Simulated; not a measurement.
# Pt2ZnSnS4, a composed functional: a self-consistent calculation at fixed positions

Program: an electronic-structure code (development build), plane waves with its own PAW datasets. The cell is a known structure type with other elements put in, at an estimated volume. It was generated, and needn't be a real material.

## Input

Lengths are in Å, energies in eV and positions fractional. Keys for the starting density, mixing and convergence are left out.

```yaml
crystal:
  lattice:
    - [0.0, 5.529502, 0.0]
    - [5.529502, 0.0, 0.0]
    - [2.764751, 2.764751, -5.519937]
  atoms:
    - { symbol: Pt, position: [0.0, 0.0, 0.0] }
    - { symbol: Pt, position: [0.75, 0.25, 0.5] }
    - { symbol: Zn, position: [0.25, 0.75, 0.5] }
    - { symbol: Sn, position: [0.5, 0.5, 0.0] }
    - { symbol: S, position: [0.37161, 0.88441, 0.74358] }
    - { symbol: S, position: [0.11559, 0.11519, 0.25642] }
    - { symbol: S, position: [0.88481, 0.37201, 0.74358] }
    - { symbol: S, position: [0.62799, 0.62839, 0.25642] }
kpoints:
  mp_grid: { grid: [4, 4, 3], shift: [0.5, 0.5, 0.0] }
magnetization:
  spin_polarized: false
scf:
  occupations: { method: fermi_dirac }
  lower_state_search: "off"
hamiltonian:
  pseudopotentials: { kind: paw }
  xc:
    exchange: { pbe: { weight: 1.0, kappa: 1.052, mu: 0.125 } }
    correlation: { pbe: { weight: 1.0, beta: 0.036 } }
basis:
  ecutwfc: 420
```

## Result

- Free energy: -37591.9198 eV per cell, -4698.9900 eV per atom (its zero depends on the PAW datasets)
- Energy extrapolated to zero smearing: -37591.8347 eV per cell
- Valence electrons: 86
- k-points at the start of the run: 24
- Spin: not polarised

Electrons near each atom are the smooth valence density's integral over a sphere (radii in Å: Pt 1.40, Zn 1.40, Sn 1.40, S 1.32). The spheres may overlap, only waves up to 11 Å⁻¹ are summed, and the values aren't ionic charges.

| Atom | Electrons |
|---|---|
| Pt 1 | 17.08 |
| Pt 2 | 17.08 |
| Zn 3 | 11.38 |
| Sn 4 | 12.36 |
| S 5 | 5.49 |
| S 6 | 5.49 |
| S 7 | 5.49 |
| S 8 | 5.49 |

Long-wave Fourier components of the smooth valence density, as its integral over the cell times exp(-iG·r), in electrons:

| h k l | d, Å | Re | Im |
|---|---|---|---|
| 0 0 1 | 5.520 | 0.19 | 0.00 |
| 0 1 0 | 4.944 | 4.27 | -4.50 |
| 0 1 1 | 4.944 | 4.27 | 4.50 |
| 1 0 0 | 4.944 | 4.27 | 4.50 |
| 1 0 1 | 4.944 | 4.27 | -4.50 |
| 1 1 1 | 3.910 | 0.26 | 0.00 |
| 1 -1 0 | 3.910 | 0.26 | 0.00 |
| 1 1 0 | 3.191 | 40.1 | -11.3 |
| 1 1 2 | 3.191 | 40.1 | 11.3 |
| 1 -1 1 | 3.191 | 40.1 | -11.3 |
| 1 -1 -1 | 3.191 | 40.1 | 11.3 |
| 0 1 2 | 3.063 | 2.55 | -2.57 |
| 0 1 -1 | 3.063 | 2.55 | 2.57 |
| 1 0 2 | 3.063 | 2.54 | 2.57 |

This state isn't known to be the ground state.
